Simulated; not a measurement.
# F6CoSn, r2SCAN +U: a self-consistent calculation at fixed positions

Program: an electronic-structure code (development build), plane waves with its own PAW datasets. The cell matches entry 1537435 of the Crystallography Open Database, at 1.020 times its volume per atom.

## Input

Lengths are in Å, energies in eV and positions fractional. Keys for the starting density, mixing and convergence are left out.

```yaml
crystal:
  lattice:
    - [2.62268082, 1.51420938, 4.67495498]
    - [-2.62268082, 1.51420938, 4.67495498]
    - [0.0, -3.02840868, 4.67495498]
  atoms:
    - { symbol: F, position: [0.421, 0.809, 0.019] }
    - { symbol: F, position: [0.019, 0.421, 0.809] }
    - { symbol: F, position: [0.809, 0.019, 0.421] }
    - { symbol: F, position: [0.579, 0.191, 0.981] }
    - { symbol: F, position: [0.981, 0.579, 0.191] }
    - { symbol: F, position: [0.191, 0.981, 0.579] }
    - { symbol: Co, position: [0.5, 0.5, 0.5] }
    - { symbol: Sn, position: [0.0, 0.0, 0.0] }
kpoints:
  mp_grid: { grid: [4, 4, 4], shift: [0.0, 0.0, 0.0] }
magnetization:
  spin_polarized: true
scf:
  occupations: { method: fermi_dirac }
hamiltonian:
  pseudopotentials: { kind: paw }
  xc: r2scan
  hubbard:
    projectors: all-electron-ortho-atomic
    sites: [{ species: Co, l: d, u_eff: 1.69 }]
basis:
  ecutwfc: 500
```

## Result

- Free energy: -16029.3183 eV per cell, -2003.6648 eV per atom (its zero depends on the PAW datasets)
- Energy extrapolated to zero smearing: -16029.3183 eV per cell
- Valence electrons: 73
- k-points at the start of the run: 14
- Spin: collinear
- Total spin moment of the cell: about 3.0 μB

Electrons near each atom are the smooth valence density's integral over a sphere (radii in Å: F 0.96, Co 1.39, Sn 1.40). The spheres may overlap, only waves up to 11 Å⁻¹ are summed, and the values aren't ionic charges. The spin moments are the program's own, from other spheres that don't overlap.

| Atom | Electrons | Spin moment, μB |
|---|---|---|
| F 1 | 6.72 | 0.01 |
| F 2 | 6.72 | 0.01 |
| F 3 | 6.72 | 0.01 |
| F 4 | 6.72 | 0.01 |
| F 5 | 6.72 | 0.01 |
| F 6 | 6.72 | 0.01 |
| Co 7 | 15.30 | 2.80 |
| Sn 8 | 12.68 | 0.00 |

Eigenvalues of the Hubbard occupation matrices (spin up; spin down):

- Co 7 3d: 1.00 1.00 1.00 1.00 1.00; 0.01 0.06 0.06 1.00 1.00

Long-wave Fourier components of the smooth valence density, as its integral over the cell times exp(-iG·r), in electrons:

| h k l | d, Å | Re | Im |
|---|---|---|---|
| 1 1 1 | 4.675 | -3.65 | 0.00 |
| 0 0 1 | 4.322 | 2.06 | 0.00 |
| 0 1 0 | 4.322 | 2.06 | 0.00 |
| 1 0 0 | 4.322 | 2.06 | 0.00 |
| 1 1 0 | 3.813 | 18.7 | 0.00 |
| 1 0 1 | 3.813 | 18.7 | 0.00 |
| 0 1 1 | 3.813 | 18.7 | 0.00 |
| 1 2 1 | 2.776 | 22.9 | 0.00 |
| 2 1 1 | 2.776 | 22.9 | 0.00 |
| 1 1 2 | 2.776 | 22.9 | 0.00 |
| 0 1 -1 | 2.623 | 5.18 | 0.00 |
| 1 0 -1 | 2.623 | 5.18 | 0.00 |
| 1 -1 0 | 2.623 | 5.18 | 0.00 |
| 2 2 1 | 2.387 | -8.99 | 0.00 |

This state isn't known to be the ground state.
